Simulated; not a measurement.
# B4Er2, PBE +U: a self-consistent calculation at fixed positions

Program: an electronic-structure code (development build), plane waves with its own PAW datasets. The cell matches entry 1510664 of the Crystallography Open Database, at 1.013 times its volume per atom.

## Input

Lengths are in Å, energies in eV and positions fractional. Keys for the starting density, mixing and convergence are left out.

```yaml
crystal:
  lattice:
    - [1.63753194, 2.83628626, 0.0]
    - [-1.63753194, 2.83628626, 3.79541426]
    - [3.27506387, 0.0, 3.79541426]
  atoms:
    - { symbol: B, position: [0.25, 0.4167, 0.0833] }
    - { symbol: B, position: [0.75, 0.9167, 0.5833] }
    - { symbol: B, position: [0.24995, 0.08335, 0.41665] }
    - { symbol: B, position: [0.74995, 0.58335, 0.91665] }
    - { symbol: Er, position: [0.0, 0.0, 0.0], spin: 3.0 }
    - { symbol: Er, position: [0.5, 0.5, 0.5], spin: 3.0 }
kpoints:
  mp_grid: { grid: [6, 4, 4], shift: [0.0, 0.0, 0.0] }
magnetization:
  spin_polarized: true
scf:
  occupations: { method: cold, width: 0.0136 }
hamiltonian:
  pseudopotentials: { kind: paw }
  xc: pbe
  hubbard:
    projectors: all-electron-ortho-atomic
    sites: [{ species: Er, l: f, u_eff: 4.6 }]
basis:
  ecutwfc: 420
```

## Result

- Free energy: -24800.2945 eV per cell, -4133.3824 eV per atom (its zero depends on the PAW datasets)
- Energy extrapolated to zero smearing: -24800.2946 eV per cell
- Valence electrons: 56
- k-points at the start of the run: 52
- Spin: collinear
- Total spin moment of the cell: about 6.3 μB

Electrons near each atom are the smooth valence density's integral over a sphere (radii in Å: B 1.15, Er 1.40). The spheres may overlap, only waves up to 11 Å⁻¹ are summed, and the values aren't ionic charges. The spin moments are the program's own, from other spheres that don't overlap.

| Atom | Electrons | Spin moment, μB |
|---|---|---|
| B 1 | 2.99 | 0.00 |
| B 2 | 2.99 | 0.00 |
| B 3 | 2.99 | 0.00 |
| B 4 | 2.99 | 0.00 |
| Er 5 | 20.11 | 3.05 |
| Er 6 | 20.11 | 3.05 |

Long-wave Fourier components of the smooth valence density, as its integral over the cell times exp(-iG·r), in electrons:

| h k l | d, Å | Re | Im |
|---|---|---|---|
| 0 1 1 | 3.795 | 25.4 | 0.00 |
| 1 0 1 | 2.836 | 25.0 | 0.00 |
| 0 1 -1 | 2.836 | 25.0 | 0.00 |
| 1 1 0 | 2.836 | 25.0 | 0.00 |
| 1 1 2 | 2.272 | 24.6 | 0.00 |
| 1 -1 0 | 2.272 | 24.6 | 0.00 |
| 0 2 0 | 2.272 | 24.6 | 0.00 |
| 0 0 2 | 2.272 | 24.6 | 0.00 |
| 1 0 -1 | 2.272 | 24.6 | 0.00 |
| 1 2 1 | 2.272 | 24.6 | 0.00 |
| 0 2 2 | 1.898 | 20.2 | 0.00 |
| 1 -1 2 | 1.637 | 15.7 | 0.00 |
| 2 1 1 | 1.637 | 15.7 | 0.00 |
| 1 2 -1 | 1.637 | 15.7 | 0.00 |

This state isn't known to be the ground state. An open f shell has many self-consistent states, and a run often ends in a higher one.
